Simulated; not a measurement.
# F2SeTb2, PBE: a self-consistent calculation at fixed positions

Program: an electronic-structure code (development build), plane waves with its own PAW datasets. The cell is a known structure type with other elements put in, at an estimated volume. It was generated, and needn't be a real material.

## Input

Lengths are in Å, energies in eV and positions fractional. Keys for the starting density, mixing and convergence are left out.

```yaml
crystal:
  lattice:
    - [3.998735, 0.0, 0.0]
    - [-1.999367, 3.46301, 0.0]
    - [0.0, 0.0, 7.058032]
  atoms:
    - { symbol: F, position: [0.3333, 0.6667, 0.62] }
    - { symbol: F, position: [0.6667, 0.3333, 0.38] }
    - { symbol: Se, position: [0.0, 0.0, 0.0] }
    - { symbol: Tb, position: [0.3333, 0.6667, 0.29] }
    - { symbol: Tb, position: [0.6667, 0.3333, 0.71] }
kpoints:
  mp_grid: { grid: [5, 5, 3], shift: [0.0, 0.0, 0.5] }
magnetization:
  spin_polarized: false
scf:
  occupations: { method: gaussian, width: 0.042 }
  lower_state_search: "off"
hamiltonian:
  pseudopotentials: { kind: paw }
  xc: pbe
basis:
  ecutwfc: 420
```

## Result

- Free energy: -26971.2969 eV per cell, -5394.2594 eV per atom (its zero depends on the PAW datasets)
- Energy extrapolated to zero smearing: -26971.2664 eV per cell
- Valence electrons: 68
- k-points at the start of the run: 24
- Spin: not polarised

Electrons near each atom are the smooth valence density's integral over a sphere (radii in Å: F 0.96, Se 1.40, Tb 1.40). The spheres may overlap, only waves up to 11 Å⁻¹ are summed, and the values aren't ionic charges.

| Atom | Electrons |
|---|---|
| F 1 | 6.74 |
| F 2 | 6.74 |
| Se 3 | 15.08 |
| Tb 4 | 16.91 |
| Tb 5 | 16.91 |

Long-wave Fourier components of the smooth valence density, as its integral over the cell times exp(-iG·r), in electrons:

| h k l | d, Å | Re | Im |
|---|---|---|---|
| 0 0 1 | 7.058 | -3.25 | 0.00 |
| 0 0 2 | 3.529 | -10.1 | 0.00 |
| 0 1 0 | 3.463 | -6.78 | 0.00 |
| 1 0 0 | 3.463 | -6.78 | 0.00 |
| 1 -1 0 | 3.463 | -6.80 | 0.00 |
| 0 1 1 | 3.109 | 31.9 | 0.00 |
| 0 1 -1 | 3.109 | 4.65 | 0.00 |
| 1 0 1 | 3.109 | 4.65 | 0.00 |
| 1 0 -1 | 3.109 | 31.9 | 0.00 |
| 1 -1 1 | 3.109 | 31.9 | 0.00 |
| 1 -1 -1 | 3.109 | 4.66 | 0.00 |
| 0 1 2 | 2.472 | 17.8 | 0.00 |
| 0 1 -2 | 2.472 | 17.8 | 0.00 |
| 1 0 2 | 2.472 | 17.8 | 0.00 |

A later search on this cell and these settings reached a state 14 meV per atom lower, so the state above isn't the ground state.
